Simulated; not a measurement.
# Th4Ge4, a composed functional: a self-consistent calculation at fixed positions

Program: an electronic-structure code (development build), plane waves with its own PAW datasets. The cell is strained, with displaced atoms. It was generated, and needn't be a real material.

## Input

Lengths are in Å, energies in eV and positions fractional. Keys for the starting density, mixing and convergence are left out.

```yaml
crystal:
  lattice:
    - [-3.133482, 3.092541, 6.16675]
    - [3.118451, -3.1035, 6.164714]
    - [3.114437, 3.086491, -0.006498]
  atoms:
    - { symbol: Th, position: [0.264397, 0.249305, 0.014846] }
    - { symbol: Th, position: [0.262051, 0.763486, 0.558323] }
    - { symbol: Th, position: [0.742667, 0.223815, 0.474981] }
    - { symbol: Th, position: [0.777282, 0.714474, 0.035354] }
    - { symbol: Ge, position: [0.984486, 0.015568, 0.052012] }
    - { symbol: Ge, position: [0.031169, 0.486214, 0.537983] }
    - { symbol: Ge, position: [0.495388, 0.026223, 0.492471] }
    - { symbol: Ge, position: [0.453787, 0.53611, 0.013233] }
kpoints:
  mp_grid: { grid: [3, 3, 4], shift: [0.0, 0.5, 0.0] }
magnetization:
  spin_polarized: false
scf:
  occupations: { method: fermi_dirac }
  lower_state_search: "off"
hamiltonian:
  pseudopotentials: { kind: paw }
  xc: { exchange: rpw86, correlation: vwn5 }
basis:
  ecutwfc: 420
```

## Result

- Free energy: -71205.8084 eV per cell, -8900.7260 eV per atom (its zero depends on the PAW datasets)
- Energy extrapolated to zero smearing: -71205.7705 eV per cell
- Valence electrons: 104
- k-points at the start of the run: 19
- Spin: not polarised

Electrons near each atom are the smooth valence density's integral over a sphere (radii in Å: Th 1.40, Ge 1.40). The spheres may overlap, only waves up to 11 Å⁻¹ are summed, and the values aren't ionic charges.

| Atom | Electrons |
|---|---|
| Th 1 | 8.54 |
| Th 2 | 8.55 |
| Th 3 | 8.54 |
| Th 4 | 8.47 |
| Ge 5 | 13.25 |
| Ge 6 | 13.20 |
| Ge 7 | 13.30 |
| Ge 8 | 13.26 |

Long-wave Fourier components of the smooth valence density, as its integral over the cell times exp(-iG·r), in electrons:

| h k l | d, Å | Re | Im |
|---|---|---|---|
| 1 0 0 | 7.166 | -0.15 | -5.50 |
| 0 1 0 | 7.162 | 0.45 | -1.77 |
| 1 1 0 | 6.166 | -0.08 | 4.72 |
| 1 -1 0 | 4.401 | -1.59 | 6.65 |
| 0 0 1 | 4.385 | -0.03 | -3.29 |
| 1 0 -1 | 3.755 | -2.72 | -0.41 |
| 0 1 1 | 3.749 | -5.26 | -1.35 |
| 0 1 -1 | 3.730 | -0.81 | 9.65 |
| 2 1 0 | 3.725 | -1.35 | -0.67 |
| 1 0 1 | 3.725 | 5.56 | -0.10 |
| 1 2 0 | 3.724 | 5.93 | 4.23 |
| 2 0 0 | 3.583 | 20.1 | 7.59 |
| 0 2 0 | 3.581 | 21.3 | -11.7 |
| 1 1 -1 | 3.578 | 21.8 | 1.68 |

This state isn't known to be the ground state.
